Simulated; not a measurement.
# GdRuGa3, a composed functional: a self-consistent calculation at fixed positions

Program: an electronic-structure code (development build), plane waves with its own PAW datasets. The cell is a known structure type with other elements put in, then strained and with its atoms displaced. It was generated, and needn't be a real material.

## Input

Lengths are in Å, energies in eV and positions fractional. Keys for the starting density, mixing and convergence are left out.

```yaml
crystal:
  lattice:
    - [-0.006995, 4.135789, -0.005806]
    - [4.130195, -0.006995, -0.000254]
    - [2.061925, 2.071821, -5.268359]
  atoms:
    - { symbol: Gd, position: [0.13066, 0.106667, 0.740718] }
    - { symbol: Ru, position: [0.50149, 0.606812, 0.94909] }
    - { symbol: Ga, position: [0.872247, 0.329131, 0.27818] }
    - { symbol: Ga, position: [0.369828, 0.84141, 0.284465] }
    - { symbol: Ga, position: [0.720529, 0.736035, 0.514713] }
kpoints:
  mp_grid: { grid: [5, 5, 4], shift: [0.0, 0.5, 0.0] }
magnetization:
  spin_polarized: false
scf:
  occupations: { method: fermi_dirac }
  lower_state_search: standard
hamiltonian:
  pseudopotentials: { kind: paw }
  xc: { exchange: r2scan, correlation: pbesol }
basis:
  ecutwfc: 500
```

## Result

- Free energy: -26634.8645 eV per cell, -5326.9729 eV per atom (its zero depends on the PAW datasets)
- Energy extrapolated to zero smearing: -26634.7850 eV per cell
- Valence electrons: 73
- k-points at the start of the run: 51
- Spin: not polarised

Electrons near each atom are the smooth valence density's integral over a sphere (radii in Å: Gd 1.40, Ru 1.40, Ga 1.40). The spheres may overlap, only waves up to 11 Å⁻¹ are summed, and the values aren't ionic charges.

| Atom | Electrons |
|---|---|
| Gd 1 | 15.97 |
| Ru 2 | 15.30 |
| Ga 3 | 12.23 |
| Ga 4 | 12.34 |
| Ga 5 | 12.74 |

Long-wave Fourier components of the smooth valence density, as its integral over the cell times exp(-iG·r), in electrons:

| h k l | d, Å | Re | Im |
|---|---|---|---|
| 0 0 1 | 5.265 | -3.74 | -2.23 |
| 1 0 1 | 3.853 | -1.36 | -4.63 |
| 1 0 0 | 3.846 | -5.00 | 0.88 |
| 0 1 1 | 3.845 | -4.65 | 3.24 |
| 0 1 0 | 3.845 | 0.47 | 9.38 |
| 1 -1 0 | 2.927 | 9.04 | 9.22 |
| 1 1 1 | 2.917 | 9.96 | -1.71 |
| 1 0 2 | 2.680 | -14.1 | 9.07 |
| 0 1 2 | 2.675 | -16.7 | 14.9 |
| 0 1 -1 | 2.675 | -9.41 | -7.90 |
| 1 0 -1 | 2.672 | -12.9 | -11.1 |
| 0 0 2 | 2.633 | -9.69 | 8.89 |
| 1 -1 1 | 2.561 | 3.82 | 30.9 |
| 1 -1 -1 | 2.557 | -2.81 | -24.1 |

This state isn't known to be the ground state.
